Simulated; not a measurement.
# Sr2Fe2O4, r2SCAN +U: a self-consistent calculation at fixed positions

Program: an electronic-structure code (development build), plane waves with its own PAW datasets. The cell matches entry 4124111 of the Crystallography Open Database, at 1.016 times its volume per atom.

## Input

Lengths are in Å, energies in eV and positions fractional. Keys for the starting density, mixing and convergence are left out.

```yaml
crystal:
  lattice:
    - [4.01230372, 4.01230372, 0.0]
    - [0.0, 4.01230372, 3.49329706]
    - [4.01230372, 0.0, 3.49329706]
  atoms:
    - { symbol: Sr, position: [0.25, 0.25, 0.25] }
    - { symbol: Sr, position: [0.75, 0.75, 0.75] }
    - { symbol: Fe, position: [0.0, 0.0, 0.0], spin: 4.0 }
    - { symbol: Fe, position: [0.5, 0.5, 0.5], spin: -4.0 }
    - { symbol: O, position: [0.25, 0.75, 0.25] }
    - { symbol: O, position: [0.75, 0.25, 0.75] }
    - { symbol: O, position: [0.25, 0.25, 0.75] }
    - { symbol: O, position: [0.75, 0.75, 0.25] }
kpoints:
  mp_grid: { grid: [4, 4, 4], shift: [0.0, 0.0, 0.0] }
magnetization:
  spin_polarized: true
scf:
  occupations: { method: fermi_dirac }
hamiltonian:
  pseudopotentials: { kind: paw }
  xc: r2scan
  hubbard:
    projectors: atomic
    sites: [{ species: Fe, l: d, u: 2.16, j: 0.93 }]
total_charge: -1
basis:
  ecutwfc: 500
```

## Result

- Free energy: -18351.1984 eV per cell, -2293.8998 eV per atom (its zero depends on the PAW datasets)
- Energy extrapolated to zero smearing: -18351.1845 eV per cell
- Valence electrons: 77
- k-points at the start of the run: 36 (the crystal's symmetry wasn't imposed)
- Spin: collinear
- Total spin moment of the cell: about 0.9 μB

Electrons near each atom are the smooth valence density's integral over a sphere (radii in Å: Sr 1.40, Fe 1.40, O 0.95). The spheres may overlap, only waves up to 11 Å⁻¹ are summed, and the values aren't ionic charges. The spin moments are the program's own, from other spheres that don't overlap.

| Atom | Electrons | Spin moment, μB |
|---|---|---|
| Sr 1 | 8.14 | 0.01 |
| Sr 2 | 8.14 | 0.01 |
| Fe 3 | 15.76 | 3.27 |
| Fe 4 | 15.92 | -2.69 |
| O 5 | 5.75 | 0.05 |
| O 6 | 5.75 | 0.05 |
| O 7 | 5.75 | 0.05 |
| O 8 | 5.75 | 0.05 |

Long-wave Fourier components of the smooth valence density, as its integral over the cell times exp(-iG·r), in electrons:

| h k l | d, Å | Re | Im |
|---|---|---|---|
| 0 0 1 | 4.405 | -0.11 | 0.00 |
| 0 1 0 | 4.405 | -0.11 | 0.00 |
| 1 0 0 | 4.405 | -0.13 | 0.00 |
| 1 1 1 | 4.405 | -0.13 | 0.00 |
| 1 0 1 | 4.012 | 13.6 | 0.00 |
| 1 1 0 | 4.012 | 13.6 | 0.00 |
| 0 1 1 | 3.493 | 33.3 | 0.00 |
| 0 1 -1 | 2.837 | 13.1 | 0.00 |
| 2 1 1 | 2.837 | 13.3 | 0.00 |
| 1 0 -1 | 2.635 | 28.7 | 0.00 |
| 1 1 2 | 2.635 | 28.7 | 0.00 |
| 1 2 1 | 2.635 | 28.7 | 0.00 |
| 1 -1 0 | 2.635 | 28.7 | 0.00 |
| 1 0 2 | 2.385 | -0.07 | 0.00 |

This state isn't known to be the ground state.
